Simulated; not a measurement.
# Co2O2, PBE with spin-orbit coupling: a self-consistent calculation at fixed positions

Program: an electronic-structure code (development build), plane waves with its own PAW datasets. The cell is a known structure type with other elements put in, then strained and with its atoms displaced. It was generated, and needn't be a real material.

## Input

Lengths are in Å, energies in eV and positions fractional. Keys for the starting density, mixing and convergence are left out.

```yaml
crystal:
  lattice:
    - [2.253024, 1.690259, -0.011043]
    - [2.264127, -1.705409, 0.021079]
    - [0.80587, 0.044721, -4.898633]
  atoms:
    - { symbol: Co, position: [0.408951, 0.036478, 0.016888], spin: 3, spin_axis: [0.2679, 0.10834, 0.95734] }
    - { symbol: Co, position: [0.998588, 0.435528, 0.525837], spin: 3, spin_axis: [0.2679, 0.10834, 0.95734] }
    - { symbol: O, position: [0.432485, 0.531798, 0.73704] }
    - { symbol: O, position: [0.593881, 0.476961, 0.295861] }
kpoints:
  mp_grid: { grid: [7, 7, 4], shift: [0.0, 0.0, 0.5] }
magnetization:
  noncollinear: true
  spin_orbit: true
scf:
  occupations: { method: fermi_dirac }
hamiltonian:
  pseudopotentials: { kind: paw_fr }
  xc: pbe
basis:
  ecutwfc: 420
```

## Result

- Free energy: -11384.3867 eV per cell, -2846.0967 eV per atom (its zero depends on the PAW datasets)
- Energy extrapolated to zero smearing: -11384.3170 eV per cell
- Valence electrons: 46
- k-points at the start of the run: 196
- Spin: spinor wavefunctions
- Total spin moment of the cell: about (1.6, -1.8, 2.2) μB

Electrons near each atom are the smooth valence density's integral over a sphere (radii in Å: Co 1.39, O 0.95). The spheres may overlap, only waves up to 11 Å⁻¹ are summed, and the values aren't ionic charges. The spin moments are the program's own, under a smooth weight round each atom that overlaps its neighbours', so an atom can show some of a neighbour's spin and they needn't add up to the total.

| Atom | Electrons | Spin moment (x, y, z), μB |
|---|---|---|
| Co 1 | 16.81 | 0.90, -0.87, 1.53 |
| Co 2 | 18.40 | 0.52, -0.74, 0.44 |
| O 3 | 5.84 | 0.21, -0.24, 0.27 |
| O 4 | 5.80 | 0.19, -0.23, 0.23 |

Long-wave Fourier components of the smooth valence density, as its integral over the cell times exp(-iG·r), in electrons:

| h k l | d, Å | Re | Im |
|---|---|---|---|
| 0 0 1 | 4.900 | -1.86 | 1.03 |
| 0 1 0 | 2.714 | -7.38 | -7.12 |
| 1 0 0 | 2.689 | -5.18 | -5.64 |
| 1 0 1 | 2.477 | -16.3 | -4.21 |
| 0 1 1 | 2.461 | 21.5 | -1.03 |
| 0 0 2 | 2.450 | 14.6 | -4.45 |
| 0 1 -1 | 2.295 | 22.0 | 4.56 |
| 1 0 -1 | 2.253 | -20.8 | -8.43 |
| 1 1 0 | 2.229 | -12.9 | -8.43 |
| 1 1 1 | 2.164 | -3.25 | 0.87 |
| 1 0 2 | 1.921 | 3.67 | -7.20 |
| 1 1 -1 | 1.917 | 0.25 | 0.99 |
| 0 1 2 | 1.898 | 4.53 | -5.91 |
| 1 1 2 | 1.798 | -21.1 | -0.68 |

This state isn't known to be the ground state.
